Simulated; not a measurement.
# DyRu3B2, PBE: a self-consistent calculation at fixed positions

Program: an electronic-structure code (development build), plane waves with its own PAW datasets. The cell matches entry 1510662 of the Crystallography Open Database, at 1.033 times its volume per atom.

## Input

Lengths are in Å, energies in eV and positions fractional. Keys for the starting density, mixing and convergence are left out.

```yaml
crystal:
  lattice:
    - [5.544395, 0.0, 0.0]
    - [-2.772198, 4.801588, 0.0]
    - [0.0, 0.0, 3.043605]
  atoms:
    - { symbol: Dy, position: [0.0, 0.0, 0.0] }
    - { symbol: Ru, position: [0.5, 0.0, 0.5] }
    - { symbol: Ru, position: [0.5, 0.5, 0.5] }
    - { symbol: Ru, position: [0.0, 0.5, 0.5] }
    - { symbol: B, position: [0.3333, 0.6667, 0.0] }
    - { symbol: B, position: [0.6666, 0.3333, 0.0] }
kpoints:
  mp_grid: { grid: [4, 4, 6], shift: [0.0, 0.0, 0.5] }
magnetization:
  spin_polarized: false
scf:
  occupations: { method: fermi_dirac }
  lower_state_search: "off"
hamiltonian:
  pseudopotentials: { kind: paw }
  xc: pbe
basis:
  ecutwfc: 420
```

## Result

- Free energy: -28552.2459 eV per cell, -4758.7077 eV per atom (its zero depends on the PAW datasets)
- Energy extrapolated to zero smearing: -28551.8573 eV per cell
- Valence electrons: 74
- k-points at the start of the run: 21
- Spin: not polarised

Electrons near each atom are the smooth valence density's integral over a sphere (radii in Å: Dy 1.40, Ru 1.40, B 1.15). The spheres may overlap, only waves up to 11 Å⁻¹ are summed, and the values aren't ionic charges.

| Atom | Electrons |
|---|---|
| Dy 1 | 17.95 |
| Ru 2 | 15.43 |
| Ru 3 | 15.43 |
| Ru 4 | 15.43 |
| B 5 | 3.09 |
| B 6 | 3.09 |

Long-wave Fourier components of the smooth valence density, as its integral over the cell times exp(-iG·r), in electrons:

| h k l | d, Å | Re | Im |
|---|---|---|---|
| 0 1 0 | 4.802 | 1.07 | 0.00 |
| 1 0 0 | 4.802 | 1.07 | 0.00 |
| 1 -1 0 | 4.802 | 1.07 | 0.00 |
| 0 0 1 | 3.044 | -13.7 | 0.00 |
| 1 1 0 | 2.772 | 5.21 | 0.00 |
| 1 -2 0 | 2.772 | 5.21 | 0.00 |
| 2 -1 0 | 2.772 | 5.21 | 0.00 |
| 0 1 1 | 2.571 | 18.4 | 0.00 |
| 0 1 -1 | 2.571 | 18.4 | 0.00 |
| 1 0 1 | 2.571 | 18.4 | 0.00 |
| 1 0 -1 | 2.571 | 18.4 | 0.00 |
| 1 -1 1 | 2.571 | 18.4 | 0.00 |
| 1 -1 -1 | 2.571 | 18.4 | 0.00 |
| 0 2 0 | 2.401 | 32.2 | 0.00 |

This state isn't known to be the ground state.
